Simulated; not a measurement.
# Ni2Si2Y, PBE0: a self-consistent calculation at fixed positions

Program: an electronic-structure code (development build), plane waves with its own PAW datasets. The cell is a known structure type with other elements put in, at an estimated volume. It was generated, and needn't be a real material.

## Input

Lengths are in Å, energies in eV and positions fractional. Keys for the starting density, mixing and convergence are left out.

```yaml
crystal:
  lattice:
    - [0.0, 4.056328, 0.0]
    - [4.056328, 0.0, 0.0]
    - [2.028164, 2.028164, -4.920091]
  atoms:
    - { symbol: Ni, position: [0.25, 0.75, 0.5] }
    - { symbol: Ni, position: [0.75, 0.25, 0.5] }
    - { symbol: Si, position: [0.3711, 0.3711, 0.2578] }
    - { symbol: Si, position: [0.6289, 0.6289, 0.7422] }
    - { symbol: "Y", position: [0.0, 0.0, 0.0] }
kpoints:
  mp_grid: { grid: [3, 3, 2], shift: [0, 0, 0] }
magnetization:
  spin_polarized: false
scf:
  occupations: { method: fermi_dirac }
hamiltonian:
  pseudopotentials: { kind: paw }
  xc: pbe0
basis:
  ecutwfc: 420
```

## Result

The hybrid ran on the mesh above. Its free energy and density were then corrected to a 5×5×4 mesh, by adding the change that a PBE run showed between the two meshes.

- Free energy: -16803.4626 eV per cell, -3360.6925 eV per atom (its zero depends on the PAW datasets)
- Valence electrons: 55
- k-points at the start of the run: 8
- Spin: not polarised

Electrons near each atom are the smooth valence density's integral over a sphere (radii in Å: Ni 1.38, Si 1.40, Y 1.40). The spheres may overlap, only waves up to 11 Å⁻¹ are summed, and the values aren't ionic charges.

| Atom | Electrons |
|---|---|
| Ni 1 | 17.84 |
| Ni 2 | 17.84 |
| Si 3 | 3.51 |
| Si 4 | 3.51 |
| Y 5 | 8.75 |

Long-wave Fourier components of the smooth valence density, as its integral over the cell times exp(-iG·r), in electrons:

| h k l | d, Å | Re | Im |
|---|---|---|---|
| 0 0 1 | 4.920 | -24.6 | 0.00 |
| 0 1 0 | 3.750 | 4.06 | 0.00 |
| 0 1 1 | 3.750 | 4.06 | 0.00 |
| 1 0 0 | 3.750 | 4.06 | 0.00 |
| 1 0 1 | 3.750 | 4.06 | 0.00 |
| 1 1 1 | 2.868 | -20.0 | 0.00 |
| 1 -1 0 | 2.868 | -20.1 | 0.00 |
| 0 1 2 | 2.550 | 5.06 | 0.00 |
| 0 1 -1 | 2.550 | 5.07 | 0.00 |
| 1 0 2 | 2.550 | 5.06 | 0.00 |
| 1 0 -1 | 2.550 | 5.07 | 0.00 |
| 1 1 0 | 2.478 | 28.6 | 0.00 |
| 1 1 2 | 2.478 | 28.6 | 0.00 |
| 1 -1 1 | 2.478 | 28.6 | 0.00 |

This state isn't known to be the ground state.
